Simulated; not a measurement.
# Ba2F2Zn2Sb2, r2SCAN: a self-consistent calculation at fixed positions

Program: an electronic-structure code (development build), plane waves with its own PAW datasets. The cell is strained, with displaced atoms. It was generated, and needn't be a real material.

## Input

Lengths are in Å, energies in eV and positions fractional. Keys for the starting density, mixing and convergence are left out.

```yaml
crystal:
  lattice:
    - [4.54851, -0.098194, -0.015328]
    - [-0.098194, 4.512276, 0.079419]
    - [-0.033773, 0.174982, 9.931591]
  atoms:
    - { symbol: Ba, position: [0.695583, 0.749425, 0.332732] }
    - { symbol: Ba, position: [0.293654, 0.250209, 0.669268] }
    - { symbol: F, position: [0.190637, 0.738453, 0.499695] }
    - { symbol: F, position: [0.685749, 0.235829, 0.522205] }
    - { symbol: Zn, position: [0.224172, 0.768992, 0.995166] }
    - { symbol: Zn, position: [0.745562, 0.260859, 0.983054] }
    - { symbol: Sb, position: [0.242906, 0.232139, 0.183581] }
    - { symbol: Sb, position: [0.69002, 0.754075, 0.825864] }
kpoints:
  mp_grid: { grid: [4, 4, 2], shift: [0.0, 0.0, 0.5] }
magnetization:
  spin_polarized: false
scf:
  occupations: { method: gaussian, width: 0.0837 }
  lower_state_search: "off"
hamiltonian:
  pseudopotentials: { kind: paw }
  xc: r2scan
basis:
  ecutwfc: 500
```

## Result

- Free energy: -33206.9521 eV per cell, -4150.8690 eV per atom (its zero depends on the PAW datasets)
- Energy extrapolated to zero smearing: -33206.9521 eV per cell
- Valence electrons: 88
- k-points at the start of the run: 16
- Spin: not polarised

Electrons near each atom are the smooth valence density's integral over a sphere (radii in Å: Ba 1.40, F 0.96, Zn 1.40, Sb 1.40). The spheres may overlap, only waves up to 11 Å⁻¹ are summed, and the values aren't ionic charges.

| Atom | Electrons |
|---|---|
| Ba 1 | 7.31 |
| Ba 2 | 7.39 |
| F 3 | 6.70 |
| F 4 | 6.72 |
| Zn 5 | 11.04 |
| Zn 6 | 11.05 |
| Sb 7 | 13.17 |
| Sb 8 | 13.24 |

Long-wave Fourier components of the smooth valence density, as its integral over the cell times exp(-iG·r), in electrons:

| h k l | d, Å | Re | Im |
|---|---|---|---|
| 0 0 1 | 9.927 | 12.8 | 2.20 |
| 0 0 2 | 4.963 | 11.4 | 1.94 |
| 1 0 0 | 4.545 | -6.20 | -0.95 |
| 0 1 0 | 4.507 | 2.21 | 0.02 |
| 0 1 1 | 4.159 | -8.04 | -0.36 |
| 1 0 -1 | 4.141 | 13.4 | 4.63 |
| 1 0 1 | 4.124 | -10.8 | -3.70 |
| 0 1 -1 | 4.051 | 10.1 | 1.30 |
| 0 1 2 | 3.396 | -23.0 | 0.54 |
| 1 0 -2 | 3.361 | 25.4 | 3.88 |
| 1 0 2 | 3.343 | -16.8 | -1.74 |
| 0 0 3 | 3.309 | -4.63 | 7.46 |
| 0 1 -2 | 3.280 | 21.6 | 2.14 |
| 1 -1 0 | 3.272 | -2.44 | -3.47 |

This state isn't known to be the ground state.
